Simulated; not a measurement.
# YbS, PBE: a self-consistent calculation at fixed positions

Program: an electronic-structure code (development build), plane waves with its own PAW datasets. The cell is strained, with displaced atoms. It was generated, and needn't be a real material.

## Input

Lengths are in Å, energies in eV and positions fractional. Keys for the starting density, mixing and convergence are left out.

```yaml
crystal:
  lattice:
    - [-0.03438, 2.768896, 2.831178]
    - [2.871789, -0.099729, 2.896528]
    - [2.863116, 2.825572, -0.091056]
  atoms:
    - { symbol: Yb, position: [0.546833, 0.475953, 0.509366] }
    - { symbol: S, position: [0.986885, 0.003462, 0.994697] }
kpoints:
  mp_grid: { grid: [6, 5, 5], shift: [0.0, 0.0, 0.5] }
magnetization:
  spin_polarized: false
scf:
  occupations: { method: fermi_dirac }
  lower_state_search: "off"
hamiltonian:
  pseudopotentials: { kind: paw }
  xc: pbe
basis:
  ecutwfc: 420
```

## Result

- Free energy: -14701.1662 eV per cell, -7350.5831 eV per atom (its zero depends on the PAW datasets)
- Energy extrapolated to zero smearing: -14701.1415 eV per cell
- Valence electrons: 30
- k-points at the start of the run: 76
- Spin: not polarised

Electrons near each atom are the smooth valence density's integral over a sphere (radii in Å: Yb 1.40, S 1.32). The spheres may overlap, only waves up to 11 Å⁻¹ are summed, and the values aren't ionic charges.

| Atom | Electrons |
|---|---|
| Yb 1 | 22.05 |
| S 2 | 5.40 |

Long-wave Fourier components of the smooth valence density, as its integral over the cell times exp(-iG·r), in electrons:

| h k l | d, Å | Re | Im |
|---|---|---|---|
| 0 1 0 | 3.392 | -14.2 | -2.74 |
| 0 0 1 | 3.378 | -14.3 | 1.15 |
| 1 0 0 | 3.291 | -13.5 | 5.31 |
| 1 1 1 | 3.238 | -13.8 | 3.76 |
| 1 1 0 | 2.906 | 18.5 | -2.16 |
| 0 1 1 | 2.884 | 18.5 | 1.51 |
| 1 0 1 | 2.844 | 17.4 | -5.23 |
| 0 1 -1 | 2.090 | 13.2 | 2.54 |
| 1 0 -1 | 2.057 | 12.9 | -2.83 |
| 1 -1 0 | 2.041 | 11.9 | -5.16 |
| 1 2 1 | 2.038 | 13.0 | -0.56 |
| 1 1 2 | 2.010 | 12.4 | -2.99 |
| 2 1 1 | 1.979 | 11.1 | -5.49 |
| 1 1 -1 | 1.777 | -10.0 | 0.88 |

This state isn't known to be the ground state.
